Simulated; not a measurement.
# Te2OsSc6, PBE: a self-consistent calculation at fixed positions

Program: an electronic-structure code (development build), plane waves with its own PAW datasets. The cell matches entry 4344168 of the Crystallography Open Database, at 0.999 times its volume per atom.

## Input

Lengths are in Å, energies in eV and positions fractional. Keys for the starting density, mixing and convergence are left out.

```yaml
crystal:
  lattice:
    - [7.624494, 0.0, 0.0]
    - [-3.812247, 6.60301, 0.0]
    - [0.0, 0.0, 3.862731]
  atoms:
    - { symbol: Te, position: [0.3333, 0.6667, 0.0] }
    - { symbol: Te, position: [0.6667, 0.3333, 0.0] }
    - { symbol: Os, position: [0.0, 0.0, 0.5] }
    - { symbol: Sc, position: [0.6126, 0.0, 0.5] }
    - { symbol: Sc, position: [0.3874, 0.3874, 0.5] }
    - { symbol: Sc, position: [0.0, 0.6126, 0.5] }
    - { symbol: Sc, position: [0.2386, 0.0, 0.0] }
    - { symbol: Sc, position: [0.7614, 0.7614, 0.0] }
    - { symbol: Sc, position: [0.0, 0.2386, 0.0] }
kpoints:
  mp_grid: { grid: [3, 3, 5], shift: [0.0, 0.0, 0.5] }
magnetization:
  spin_polarized: false
scf:
  occupations: { method: fermi_dirac }
  lower_state_search: "off"
hamiltonian:
  pseudopotentials: { kind: paw }
  xc: pbe
basis:
  ecutwfc: 420
```

## Result

- Free energy: -38165.7920 eV per cell, -4240.6436 eV per atom (its zero depends on the PAW datasets)
- Energy extrapolated to zero smearing: -38165.6557 eV per cell
- Valence electrons: 114
- k-points at the start of the run: 12
- Spin: not polarised

Electrons near each atom are the smooth valence density's integral over a sphere (radii in Å: Te 1.40, Os 1.40, Sc 1.40). The spheres may overlap, only waves up to 11 Å⁻¹ are summed, and the values aren't ionic charges.

| Atom | Electrons |
|---|---|
| Te 1 | 14.29 |
| Te 2 | 14.29 |
| Os 3 | 14.99 |
| Sc 4 | 9.53 |
| Sc 5 | 9.53 |
| Sc 6 | 9.53 |
| Sc 7 | 9.74 |
| Sc 8 | 9.74 |
| Sc 9 | 9.74 |

Long-wave Fourier components of the smooth valence density, as its integral over the cell times exp(-iG·r), in electrons:

| h k l | d, Å | Re | Im |
|---|---|---|---|
| 0 1 0 | 6.603 | 6.23 | 0.00 |
| 1 0 0 | 6.603 | 6.23 | 0.00 |
| 1 -1 0 | 6.603 | 6.21 | 0.00 |
| 0 0 1 | 3.863 | 11.2 | 0.00 |
| 1 1 0 | 3.812 | 16.9 | 3.26 |
| 2 -1 0 | 3.812 | 16.9 | -3.26 |
| 1 -2 0 | 3.812 | 16.9 | 3.26 |
| 0 1 1 | 3.334 | -8.85 | 0.00 |
| 0 1 -1 | 3.334 | -8.85 | 0.00 |
| 1 0 1 | 3.334 | -8.85 | 0.00 |
| 1 0 -1 | 3.334 | -8.85 | 0.00 |
| 1 -1 1 | 3.334 | -8.86 | 0.00 |
| 1 -1 -1 | 3.334 | -8.86 | 0.00 |
| 0 2 0 | 3.301 | 1.92 | 0.00 |

This state isn't known to be the ground state.
